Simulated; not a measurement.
# Ca4Si3Zn4, a composed functional: a self-consistent calculation at fixed positions

Program: an electronic-structure code (development build), plane waves with its own PAW datasets. The cell is a crystal's, with a point defect. It was generated, and needn't be a real material.

## Input

Lengths are in Å, energies in eV and positions fractional. Keys for the starting density, mixing and convergence are left out.

```yaml
crystal:
  lattice:
    - [7.342689, -0.091973, 0.007368]
    - [-0.054471, 4.255007, -0.029615]
    - [0.008196, -0.05562, 8.035193]
  atoms:
    - { symbol: Ca, position: [0.010617, 0.297428, 0.652645] }
    - { symbol: Ca, position: [0.479476, 0.740815, 0.195932] }
    - { symbol: Ca, position: [0.526396, 0.330121, 0.793312] }
    - { symbol: Ca, position: [0.986614, 0.760164, 0.307902] }
    - { symbol: Si, position: [0.246482, 0.230038, 0.407312] }
    - { symbol: Si, position: [0.220324, 0.740179, 0.900583] }
    - { symbol: Si, position: [0.729372, 0.683463, 0.613569] }
    - { symbol: Zn, position: [0.135132, 0.223215, 0.048974] }
    - { symbol: Zn, position: [0.358334, 0.805193, 0.559428] }
    - { symbol: Zn, position: [0.646776, 0.220825, 0.428456] }
    - { symbol: Zn, position: [0.855318, 0.762638, 0.95048] }
kpoints:
  mp_grid: { grid: [3, 4, 3], shift: [0.5, 0.0, 0.5] }
magnetization:
  spin_polarized: false
scf:
  occupations: { method: gaussian, width: 0.024 }
  lower_state_search: "off"
hamiltonian:
  pseudopotentials: { kind: paw }
  xc: { exchange: b88, correlation: lyp }
basis:
  ecutwfc: 420
```

## Result

- Free energy: -22525.1800 eV per cell, -2047.7436 eV per atom (its zero depends on the PAW datasets)
- Energy extrapolated to zero smearing: -22525.1787 eV per cell
- Valence electrons: 100
- k-points at the start of the run: 19
- Spin: not polarised

Electrons near each atom are the smooth valence density's integral over a sphere (radii in Å: Ca 1.40, Si 1.40, Zn 1.40). The spheres may overlap, only waves up to 11 Å⁻¹ are summed, and the values aren't ionic charges.

| Atom | Electrons |
|---|---|
| Ca 1 | 8.59 |
| Ca 2 | 8.44 |
| Ca 3 | 8.57 |
| Ca 4 | 8.49 |
| Si 5 | 3.35 |
| Si 6 | 3.28 |
| Si 7 | 3.35 |
| Zn 8 | 11.23 |
| Zn 9 | 11.30 |
| Zn 10 | 11.23 |
| Zn 11 | 11.11 |

Long-wave Fourier components of the smooth valence density, as its integral over the cell times exp(-iG·r), in electrons:

| h k l | d, Å | Re | Im |
|---|---|---|---|
| 0 0 1 | 8.035 | -4.82 | 0.76 |
| 1 0 0 | 7.341 | 0.93 | -2.11 |
| 1 0 1 | 5.424 | 12.1 | -2.29 |
| 1 0 -1 | 5.415 | 14.5 | -0.67 |
| 0 1 0 | 4.254 | 1.29 | 2.92 |
| 0 0 2 | 4.017 | 11.9 | 0.19 |
| 0 1 -1 | 3.781 | -8.89 | 9.43 |
| 0 1 1 | 3.738 | 4.76 | -1.37 |
| 1 -1 0 | 3.721 | 1.53 | -1.99 |
| 2 0 0 | 3.671 | 12.0 | -1.49 |
| 1 1 0 | 3.641 | -0.42 | -3.79 |
| 1 0 2 | 3.527 | -10.3 | -3.14 |
| 1 0 -2 | 3.522 | 21.1 | -0.68 |
| 1 -1 1 | 3.394 | 28.1 | 0.32 |

This state isn't known to be the ground state.
